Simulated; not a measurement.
# PLiS4Zn, PBE: a self-consistent calculation at fixed positions

Program: an electronic-structure code (development build), plane waves with its own PAW datasets. The cell is strained, with displaced atoms. It was generated, and needn't be a real material.

## Input

Lengths are in Å, energies in eV and positions fractional. Keys for the starting density, mixing and convergence are left out.

```yaml
crystal:
  lattice:
    - [0.013896, 5.784008, 0.018308]
    - [5.760843, 0.013896, -0.015038]
    - [2.899051, 2.884732, -4.486808]
  atoms:
    - { symbol: P, position: [0.748767, 0.25884, 0.483273] }
    - { symbol: Li, position: [0.509297, 0.504567, 0.99646] }
    - { symbol: S, position: [0.424984, 0.900371, 0.728823] }
    - { symbol: S, position: [0.093956, 0.122273, 0.297283] }
    - { symbol: S, position: [0.833489, 0.320393, 0.744818] }
    - { symbol: S, position: [0.641488, 0.586914, 0.282889] }
    - { symbol: Zn, position: [0.001266, 0.008188, 0.992261] }
kpoints:
  mp_grid: { grid: [4, 4, 4], shift: [0.0, 0.0, 0.5] }
magnetization:
  spin_polarized: false
scf:
  occupations: { method: fermi_dirac }
  lower_state_search: "off"
hamiltonian:
  pseudopotentials: { kind: paw }
  xc: pbe
basis:
  ecutwfc: 420
```

## Result

- Free energy: -7891.9047 eV per cell, -1127.4150 eV per atom (its zero depends on the PAW datasets)
- Energy extrapolated to zero smearing: -7891.9047 eV per cell
- Valence electrons: 44
- k-points at the start of the run: 32
- Spin: not polarised

Electrons near each atom are the smooth valence density's integral over a sphere (radii in Å: P 1.39, Li 1.40, S 1.32, Zn 1.40). The spheres may overlap, only waves up to 11 Å⁻¹ are summed, and the values aren't ionic charges.

| Atom | Electrons |
|---|---|
| P 1 | 5.49 |
| Li 2 | 2.96 |
| S 3 | 5.42 |
| S 4 | 5.35 |
| S 5 | 5.53 |
| S 6 | 5.52 |
| Zn 7 | 11.26 |

Long-wave Fourier components of the smooth valence density, as the integral over the cell of the density times exp(-iG·r), in electrons:

| h k l | d, Å | Re | Im |
|---|---|---|---|
| 1 0 0 | 4.876 | 6.98 | 6.00 |
| 0 1 1 | 4.860 | 7.82 | 5.67 |
| 1 0 1 | 4.848 | 7.24 | -4.99 |
| 0 1 0 | 4.837 | 8.73 | -5.77 |
| 0 0 1 | 4.488 | 6.37 | 0.54 |
| 1 1 1 | 4.091 | 8.19 | 1.20 |
| 1 -1 0 | 4.072 | 8.87 | 0.47 |
| 1 -1 -1 | 3.028 | 12.2 | 10.0 |
| 1 1 0 | 3.025 | 13.1 | -10.5 |
| 1 1 2 | 3.022 | 12.5 | 10.2 |
| 1 -1 1 | 3.003 | 9.99 | -9.11 |
| 2 0 1 | 2.892 | 2.59 | 0.91 |
| 0 2 1 | 2.880 | 2.57 | -1.70 |
| 1 0 -1 | 2.665 | 6.29 | -0.16 |

This state isn't known to be the ground state.
